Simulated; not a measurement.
# As5, r2SCAN: a self-consistent calculation at fixed positions

Program: an electronic-structure code (development build), plane waves with its own PAW datasets. The system is an isolated atom, molecule or cluster in a periodic box.

## Input

Lengths are in Å, energies in eV and positions fractional. Keys for the starting density, mixing and convergence are left out.

```yaml
crystal:
  lattice:
    - [13.525938, 0.0, 0.0]
    - [0.0, 11.129849, 0.0]
    - [0.0, 0.0, 12.851418]
  atoms:
    - { symbol: As, position: [0.309281034, 0.509486794, 0.551916421] }
    - { symbol: As, position: [0.545577153, 0.624135415, 0.674486027] }
    - { symbol: As, position: [0.490345717, 0.488228311, 0.513868215] }
    - { symbol: As, position: [0.457091626, 0.375864585, 0.325513973] }
    - { symbol: As, position: [0.690718966, 0.47669823, 0.455449092] }
kpoints:
  mp_grid: { grid: [1, 1, 1], shift: [0.0, 0.0, 0.0] }
magnetization:
  spin_polarized: true
scf:
  occupations: { method: gaussian, width: 0.0275 }
hamiltonian:
  pseudopotentials: { kind: paw }
  xc: r2scan
basis:
  ecutwfc: 500
```

## Result

- Free energy: -24313.3990 eV per cell, -4862.6798 eV per atom (its zero depends on the PAW datasets)
- Energy extrapolated to zero smearing: -24313.3990 eV per cell
- Valence electrons: 75
- k-points at the start of the run: 1
- Spin: collinear
- Total spin moment of the cell: about 1.0 μB

Electrons near each atom are the smooth valence density's integral over a sphere (radii in Å: As 1.40). The spheres may overlap, only waves up to 11 Å⁻¹ are summed, and the values aren't ionic charges. The spin moments are the program's own, from other spheres that don't overlap.

| Atom | Electrons | Spin moment, μB |
|---|---|---|
| As 1 | 13.62 | -0.25 |
| As 2 | 13.56 | 1.06 |
| As 3 | 13.80 | -0.19 |
| As 4 | 13.53 | 1.21 |
| As 5 | 13.53 | -1.35 |

Long-wave Fourier components of the smooth valence density, as its integral over the cell times exp(-iG·r), in electrons:

| h k l | d, Å | Re | Im |
|---|---|---|---|
| 1 0 0 | 13.526 | -53.4 | -0.66 |
| 0 0 1 | 12.851 | -55.7 | 1.91 |
| 0 1 0 | 11.130 | -63.7 | -2.32 |
| 1 0 1 | 9.317 | 37.6 | -0.84 |
| 1 0 -1 | 9.317 | 35.5 | 1.99 |
| 1 1 0 | 8.594 | 40.8 | 2.34 |
| 1 -1 0 | 8.594 | 46.3 | -0.72 |
| 0 1 1 | 8.413 | 31.5 | 0.35 |
| 0 1 -1 | 8.413 | 68.2 | 4.08 |
| 1 1 1 | 7.144 | -17.9 | -1.17 |
| 1 1 -1 | 7.144 | -45.6 | -3.11 |
| 1 -1 1 | 7.144 | -51.3 | 2.57 |
| 1 -1 -1 | 7.144 | -12.1 | -1.04 |
| 2 0 0 | 6.763 | 16.6 | 1.31 |

This state isn't known to be the ground state.
